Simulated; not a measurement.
# Se4Cu2Mn2, r2SCAN +U: a self-consistent calculation at fixed positions

Program: an electronic-structure code (development build), plane waves with its own PAW datasets. The cell is a known structure type with other elements put in, at an estimated volume. It was generated, and needn't be a real material.

## Input

Lengths are in Å, energies in eV and positions fractional. Keys for the starting density, mixing and convergence are left out.

```yaml
crystal:
  lattice:
    - [0.0, 5.607553, 0.0]
    - [5.607553, 0.0, 0.0]
    - [2.803777, 2.803777, -5.451816]
  atoms:
    - { symbol: Se, position: [0.375, 0.385, 0.75] }
    - { symbol: Se, position: [0.615, 0.125, 0.25] }
    - { symbol: Se, position: [0.875, 0.865, 0.75] }
    - { symbol: Se, position: [0.135, 0.625, 0.25] }
    - { symbol: Cu, position: [0.0, 0.0, 0.0] }
    - { symbol: Cu, position: [0.75, 0.25, 0.5] }
    - { symbol: Mn, position: [0.5, 0.5, 0.0] }
    - { symbol: Mn, position: [0.25, 0.75, 0.5] }
kpoints:
  mp_grid: { grid: [4, 4, 4], shift: [0.0, 0.0, 0.0] }
magnetization:
  spin_polarized: false
scf:
  occupations: { method: fermi_dirac }
  lower_state_search: "off"
hamiltonian:
  pseudopotentials: { kind: paw }
  xc: r2scan
  hubbard:
    projectors: all-electron-ortho-atomic
    sites: [{ species: Cu, l: d, u_eff: 6.59 }]
basis:
  ecutwfc: 500
```

## Result

- Free energy: -42981.8704 eV per cell, -5372.7338 eV per atom (its zero depends on the PAW datasets)
- Energy extrapolated to zero smearing: -42981.7840 eV per cell
- Valence electrons: 132
- k-points at the start of the run: 13
- Spin: not polarised

Electrons near each atom are the smooth valence density's integral over a sphere (radii in Å: Se 1.40, Cu 1.40, Mn 1.40). The spheres may overlap, only waves up to 11 Å⁻¹ are summed, and the values aren't ionic charges.

| Atom | Electrons |
|---|---|
| Se 1 | 15.17 |
| Se 2 | 15.17 |
| Se 3 | 15.17 |
| Se 4 | 15.17 |
| Cu 5 | 18.54 |
| Cu 6 | 18.54 |
| Mn 7 | 14.50 |
| Mn 8 | 14.50 |

Eigenvalues of the Hubbard occupation matrices (for one spin):

- Cu 5 3d: 0.98 0.98 0.98 0.99 0.99
- Cu 6 3d: 0.98 0.98 0.98 0.99 0.99

Long-wave Fourier components of the smooth valence density, as its integral over the cell times exp(-iG·r), in electrons:

| h k l | d, Å | Re | Im |
|---|---|---|---|
| 0 1 0 | 4.987 | 3.01 | -3.01 |
| 0 1 1 | 4.987 | 3.01 | 3.01 |
| 1 0 0 | 4.987 | 3.01 | 3.01 |
| 1 0 1 | 4.987 | 3.01 | -3.01 |
| 1 1 0 | 3.207 | 51.6 | 45.3 |
| 1 1 2 | 3.207 | 51.6 | -45.3 |
| 1 -1 1 | 3.207 | 51.6 | 45.3 |
| 1 -1 -1 | 3.207 | 51.6 | -45.3 |
| 0 1 2 | 3.050 | 5.27 | -5.27 |
| 0 1 -1 | 3.050 | 5.27 | 5.27 |
| 1 0 2 | 3.050 | 5.27 | 5.27 |
| 1 0 -1 | 3.050 | 5.27 | -5.27 |
| 0 2 1 | 2.804 | 6.89 | 0.00 |
| 2 0 1 | 2.804 | 6.89 | 0.00 |

This state isn't known to be the ground state.
